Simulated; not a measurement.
# Ru3Sn2Cl2O5, a composed functional: a self-consistent calculation at fixed positions

Program: an electronic-structure code (development build), plane waves with its own PAW datasets. The cell is a known structure type with other elements put in, then strained and with its atoms displaced. It was generated, and needn't be a real material.

## Input

Lengths are in Å, energies in eV and positions fractional. Keys for the starting density, mixing and convergence are left out.

```yaml
crystal:
  lattice:
    - [0.036848, 3.770775, -0.030191]
    - [3.710133, 0.036848, -0.001423]
    - [1.877678, 1.992651, -11.407436]
  atoms:
    - { symbol: Ru, position: [0.521808, 0.466838, 0.002548] }
    - { symbol: Ru, position: [0.338372, 0.358536, 0.322485] }
    - { symbol: Ru, position: [0.67528, 0.669737, 0.68136] }
    - { symbol: Sn, position: [0.095248, 0.068389, 0.833068] }
    - { symbol: Sn, position: [0.874053, 0.926073, 0.157312] }
    - { symbol: Cl, position: [0.16548, 0.212318, 0.593671] }
    - { symbol: Cl, position: [0.811706, 0.79679, 0.41024] }
    - { symbol: O, position: [0.621339, 0.084884, 0.818252] }
    - { symbol: O, position: [0.096165, 0.609107, 0.807654] }
    - { symbol: O, position: [0.405252, 0.856564, 0.194453] }
    - { symbol: O, position: [0.927848, 0.382952, 0.183739] }
    - { symbol: O, position: [0.99943, 0.981543, 0.0127] }
kpoints:
  mp_grid: { grid: [5, 5, 2], shift: [0.5, 0.0, 0.5] }
magnetization:
  spin_polarized: false
scf:
  occupations: { method: fermi_dirac, width: 0.0144 }
  lower_state_search: "off"
hamiltonian:
  pseudopotentials: { kind: paw }
  xc: { exchange: { rpbe: 0.5, pbe: 0.5 }, correlation: pbesol }
basis:
  ecutwfc: 420
```

## Result

- Free energy: -34744.1571 eV per cell, -2895.3464 eV per atom (its zero depends on the PAW datasets)
- Energy extrapolated to zero smearing: -34744.1530 eV per cell
- Valence electrons: 120
- k-points at the start of the run: 25
- Spin: not polarised

Electrons near each atom are the smooth valence density's integral over a sphere (radii in Å: Ru 1.40, Sn 1.40, Cl 1.28, O 0.95). The spheres may overlap, only waves up to 11 Å⁻¹ are summed, and the values aren't ionic charges.

| Atom | Electrons |
|---|---|
| Ru 1 | 14.75 |
| Ru 2 | 14.70 |
| Ru 3 | 14.74 |
| Sn 4 | 13.63 |
| Sn 5 | 14.52 |
| Cl 6 | 6.21 |
| Cl 7 | 6.19 |
| O 8 | 5.86 |
| O 9 | 5.90 |
| O 10 | 5.88 |
| O 11 | 5.87 |
| O 12 | 5.98 |

Long-wave Fourier components of the smooth valence density, as its integral over the cell times exp(-iG·r), in electrons:

| h k l | d, Å | Re | Im |
|---|---|---|---|
| 0 0 1 | 11.391 | 19.7 | -0.07 |
| 0 0 2 | 5.695 | -19.5 | -1.49 |
| 0 0 3 | 3.797 | 2.82 | -3.98 |
| 1 0 1 | 3.729 | -1.41 | 5.06 |
| 1 0 0 | 3.710 | 1.74 | 3.81 |
| 0 1 1 | 3.662 | 0.76 | 0.59 |
| 0 1 0 | 3.661 | 0.28 | 0.76 |
| 1 0 2 | 3.398 | 12.5 | -0.11 |
| 1 0 -1 | 3.356 | 7.27 | 0.32 |
| 0 1 2 | 3.334 | 8.64 | -4.19 |
| 0 1 -1 | 3.333 | 11.0 | -3.66 |
| 1 0 3 | 2.927 | -15.0 | -2.56 |
| 1 0 -2 | 2.882 | -19.3 | 2.99 |
| 0 1 3 | 2.877 | -18.1 | -2.74 |

This state isn't known to be the ground state.
